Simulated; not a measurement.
# F6HfTl2Pd, a composed functional: a self-consistent calculation at fixed positions

Program: an electronic-structure code (development build), plane waves with its own PAW datasets. The cell is a known structure type with other elements put in, at an estimated volume. It was generated, and needn't be a real material.

## Input

Lengths are in Å, energies in eV and positions fractional. Keys for the starting density, mixing and convergence are left out.

```yaml
crystal:
  lattice:
    - [0.0, 4.286323, 4.286323]
    - [4.286323, 0.0, 4.286323]
    - [4.286323, 4.286323, 0.0]
  atoms:
    - { symbol: F, position: [0.767, 0.233, 0.233] }
    - { symbol: F, position: [0.233, 0.767, 0.233] }
    - { symbol: F, position: [0.233, 0.767, 0.767] }
    - { symbol: F, position: [0.767, 0.233, 0.767] }
    - { symbol: F, position: [0.233, 0.233, 0.767] }
    - { symbol: F, position: [0.767, 0.767, 0.233] }
    - { symbol: Hf, position: [0.5, 0.5, 0.5] }
    - { symbol: Tl, position: [0.25, 0.25, 0.25] }
    - { symbol: Tl, position: [0.75, 0.75, 0.75] }
    - { symbol: Pd, position: [0.0, 0.0, 0.0] }
kpoints:
  mp_grid: { grid: [4, 4, 4], shift: [0.0, 0.0, 0.0] }
magnetization:
  spin_polarized: false
scf:
  occupations: { method: tetrahedron }
  lower_state_search: "off"
hamiltonian:
  pseudopotentials: { kind: paw }
  xc: { exchange: { rpbe: 0.39, rpw86: 0.61 }, correlation: pbe }
basis:
  ecutwfc: 420
```

## Result

- Free energy: -50653.6117 eV per cell, -5065.3612 eV per atom (its zero depends on the PAW datasets)
- Valence electrons: 112
- k-points at the start of the run: 8
- Spin: not polarised

Electrons near each atom are the smooth valence density's integral over a sphere (radii in Å: F 0.96, Hf 1.40, Tl 1.40, Pd 1.40). The spheres may overlap, only waves up to 11 Å⁻¹ are summed, and the values aren't ionic charges.

| Atom | Electrons |
|---|---|
| F 1 | 6.72 |
| F 2 | 6.72 |
| F 3 | 6.72 |
| F 4 | 6.72 |
| F 5 | 6.72 |
| F 6 | 6.72 |
| Hf 7 | 23.65 |
| Tl 8 | 11.14 |
| Tl 9 | 11.14 |
| Pd 10 | 17.92 |

Long-wave Fourier components of the smooth valence density, as its integral over the cell times exp(-iG·r), in electrons:

| h k l | d, Å | Re | Im |
|---|---|---|---|
| 0 0 1 | 4.949 | -2.47 | 0.00 |
| 0 1 0 | 4.949 | -2.47 | 0.00 |
| 1 0 0 | 4.949 | -2.47 | 0.00 |
| 1 1 1 | 4.949 | -2.47 | 0.00 |
| 0 1 1 | 4.286 | 29.2 | 0.00 |
| 1 0 1 | 4.286 | 29.2 | 0.00 |
| 1 1 0 | 4.286 | 29.2 | 0.00 |
| 0 1 -1 | 3.031 | 32.6 | 0.00 |
| 1 0 -1 | 3.031 | 32.6 | 0.00 |
| 1 1 2 | 3.031 | 32.6 | 0.00 |
| 1 -1 0 | 3.031 | 32.6 | 0.00 |
| 1 2 1 | 3.031 | 32.6 | 0.00 |
| 2 1 1 | 3.031 | 32.6 | 0.00 |
| 0 1 2 | 2.585 | -6.32 | 0.00 |

This state isn't known to be the ground state.
